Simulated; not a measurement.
# NiSnF6, r2SCAN +U: a self-consistent calculation at fixed positions

Program: an electronic-structure code (development build), plane waves with its own PAW datasets. The cell matches entry 1537436 of the Crystallography Open Database, at 0.999 times its volume per atom.

## Input

Lengths are in Å, energies in eV and positions fractional. Keys for the starting density, mixing and convergence are left out.

```yaml
crystal:
  lattice:
    - [2.57514653, 1.48675725, 4.58615004]
    - [-2.57514653, 1.48675725, 4.58615004]
    - [0.0, -2.9735245, 4.58615004]
  atoms:
    - { symbol: Ni, position: [0.5, 0.5, 0.5] }
    - { symbol: Sn, position: [0.0, 0.0, 0.0] }
    - { symbol: F, position: [0.421, 0.809, 0.019] }
    - { symbol: F, position: [0.019, 0.421, 0.809] }
    - { symbol: F, position: [0.809, 0.019, 0.421] }
    - { symbol: F, position: [0.579, 0.191, 0.981] }
    - { symbol: F, position: [0.981, 0.579, 0.191] }
    - { symbol: F, position: [0.191, 0.981, 0.579] }
kpoints:
  mp_grid: { grid: [4, 4, 4], shift: [0.0, 0.0, 0.0] }
magnetization:
  spin_polarized: true
scf:
  occupations: { method: fermi_dirac }
hamiltonian:
  pseudopotentials: { kind: paw }
  xc: r2scan
  hubbard:
    projectors: all-electron-ortho-atomic
    sites: [{ species: Ni, l: d, u: 2.01, j: 0.5 }]
basis:
  ecutwfc: 500
```

## Result

- Free energy: -16743.1942 eV per cell, -2092.8993 eV per atom (its zero depends on the PAW datasets)
- Energy extrapolated to zero smearing: -16743.1942 eV per cell
- Valence electrons: 74
- k-points at the start of the run: 14
- Spin: collinear
- Total spin moment of the cell: about 2.0 μB

Electrons near each atom are the smooth valence density's integral over a sphere (radii in Å: Ni 1.38, Sn 1.40, F 0.96). The spheres may overlap, only waves up to 11 Å⁻¹ are summed, and the values aren't ionic charges. The spin moments are the program's own, from other spheres that don't overlap.

| Atom | Electrons | Spin moment, μB |
|---|---|---|
| Ni 1 | 16.36 | 1.84 |
| Sn 2 | 12.95 | 0.00 |
| F 3 | 6.74 | 0.02 |
| F 4 | 6.74 | 0.02 |
| F 5 | 6.74 | 0.02 |
| F 6 | 6.74 | 0.02 |
| F 7 | 6.74 | 0.02 |
| F 8 | 6.74 | 0.02 |

Eigenvalues of the Hubbard occupation matrices (spin up; spin down):

- Ni 1 3d: 1.00 1.00 1.00 1.00 1.00; 0.07 0.07 1.00 1.00 1.00

Long-wave Fourier components of the smooth valence density, as its integral over the cell times exp(-iG·r), in electrons:

| h k l | d, Å | Re | Im |
|---|---|---|---|
| 1 1 1 | 4.586 | -4.69 | 0.00 |
| 0 0 1 | 4.243 | 0.98 | 0.00 |
| 0 1 0 | 4.243 | 0.98 | 0.00 |
| 1 0 0 | 4.243 | 0.98 | 0.00 |
| 1 1 0 | 3.743 | 19.6 | 0.00 |
| 0 1 1 | 3.743 | 19.6 | 0.00 |
| 1 0 1 | 3.743 | 19.6 | 0.00 |
| 1 1 2 | 2.724 | 23.6 | 0.00 |
| 1 2 1 | 2.724 | 23.6 | 0.00 |
| 2 1 1 | 2.724 | 23.6 | 0.00 |
| 0 1 -1 | 2.575 | 6.12 | 0.00 |
| 1 0 -1 | 2.575 | 6.12 | 0.00 |
| 1 -1 0 | 2.575 | 6.12 | 0.00 |
| 2 1 2 | 2.342 | -9.82 | 0.00 |

This state isn't known to be the ground state.
